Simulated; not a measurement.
# Nd4Si4Ni4, a composed functional: a self-consistent calculation at fixed positions

Program: an electronic-structure code (development build), plane waves with its own PAW datasets. The cell is a known structure type with other elements put in, at an estimated volume. It was generated, and needn't be a real material.

## Input

Lengths are in Å, energies in eV and positions fractional. Keys for the starting density, mixing and convergence are left out.

```yaml
crystal:
  lattice:
    - [6.939594, 0.0, 0.0]
    - [0.0, 4.091931, 0.0]
    - [0.0, 0.0, 7.990567]
  atoms:
    - { symbol: Nd, position: [0.0274, 0.25, 0.1815] }
    - { symbol: Nd, position: [0.4726, 0.75, 0.6815] }
    - { symbol: Nd, position: [0.5274, 0.25, 0.3185] }
    - { symbol: Nd, position: [0.9726, 0.75, 0.8185] }
    - { symbol: Si, position: [0.7645, 0.25, 0.6312] }
    - { symbol: Si, position: [0.7355, 0.75, 0.1312] }
    - { symbol: Si, position: [0.2645, 0.25, 0.8688] }
    - { symbol: Si, position: [0.2355, 0.75, 0.3688] }
    - { symbol: Ni, position: [0.1426, 0.25, 0.559] }
    - { symbol: Ni, position: [0.3574, 0.75, 0.059] }
    - { symbol: Ni, position: [0.6426, 0.25, 0.941] }
    - { symbol: Ni, position: [0.8574, 0.75, 0.441] }
kpoints:
  mp_grid: { grid: [3, 5, 3], shift: [0.0, 0.0, 0.5] }
magnetization:
  spin_polarized: false
scf:
  occupations: { method: fermi_dirac }
  lower_state_search: standard
hamiltonian:
  pseudopotentials: { kind: paw }
  xc: { exchange: r2scan, correlation: pbe }
basis:
  ecutwfc: 500
```

## Result

- Free energy: -55306.7159 eV per cell, -4608.8930 eV per atom (its zero depends on the PAW datasets)
- Energy extrapolated to zero smearing: -55306.0187 eV per cell
- Valence electrons: 144
- k-points at the start of the run: 12
- Spin: not polarised

Electrons near each atom are the smooth valence density's integral over a sphere (radii in Å: Nd 1.40, Si 1.40, Ni 1.38). The spheres may overlap, only waves up to 11 Å⁻¹ are summed, and the values aren't ionic charges.

| Atom | Electrons |
|---|---|
| Nd 1 | 11.59 |
| Nd 2 | 11.59 |
| Nd 3 | 11.59 |
| Nd 4 | 11.59 |
| Si 5 | 3.46 |
| Si 6 | 3.46 |
| Si 7 | 3.46 |
| Si 8 | 3.46 |
| Ni 9 | 17.46 |
| Ni 10 | 17.46 |
| Ni 11 | 17.46 |
| Ni 12 | 17.46 |

Long-wave Fourier components of the smooth valence density, as the integral over the cell of the density times exp(-iG·r), in electrons:

| h k l | d, Å | Re | Im |
|---|---|---|---|
| 1 0 1 | 5.239 | -21.3 | 0.00 |
| 1 0 -1 | 5.239 | -21.3 | 0.00 |
| 0 0 2 | 3.995 | 21.5 | 0.00 |
| 0 1 1 | 3.642 | -2.64 | 0.00 |
| 0 1 -1 | 3.642 | 2.64 | 0.00 |
| 2 0 0 | 3.470 | 9.93 | 0.00 |
| 1 0 2 | 3.462 | -28.3 | 0.00 |
| 1 0 -2 | 3.462 | 28.3 | 0.00 |
| 1 1 1 | 3.225 | 35.5 | 0.00 |
| 1 1 -1 | 3.225 | 35.5 | 0.00 |
| 1 -1 1 | 3.225 | -35.5 | 0.00 |
| 1 -1 -1 | 3.225 | -35.5 | 0.00 |
| 2 0 1 | 3.183 | 10.5 | 0.00 |
| 2 0 -1 | 3.183 | -10.5 | 0.00 |

This state isn't known to be the ground state. Spin polarisation was switched off, and a magnetic state may lie much lower.
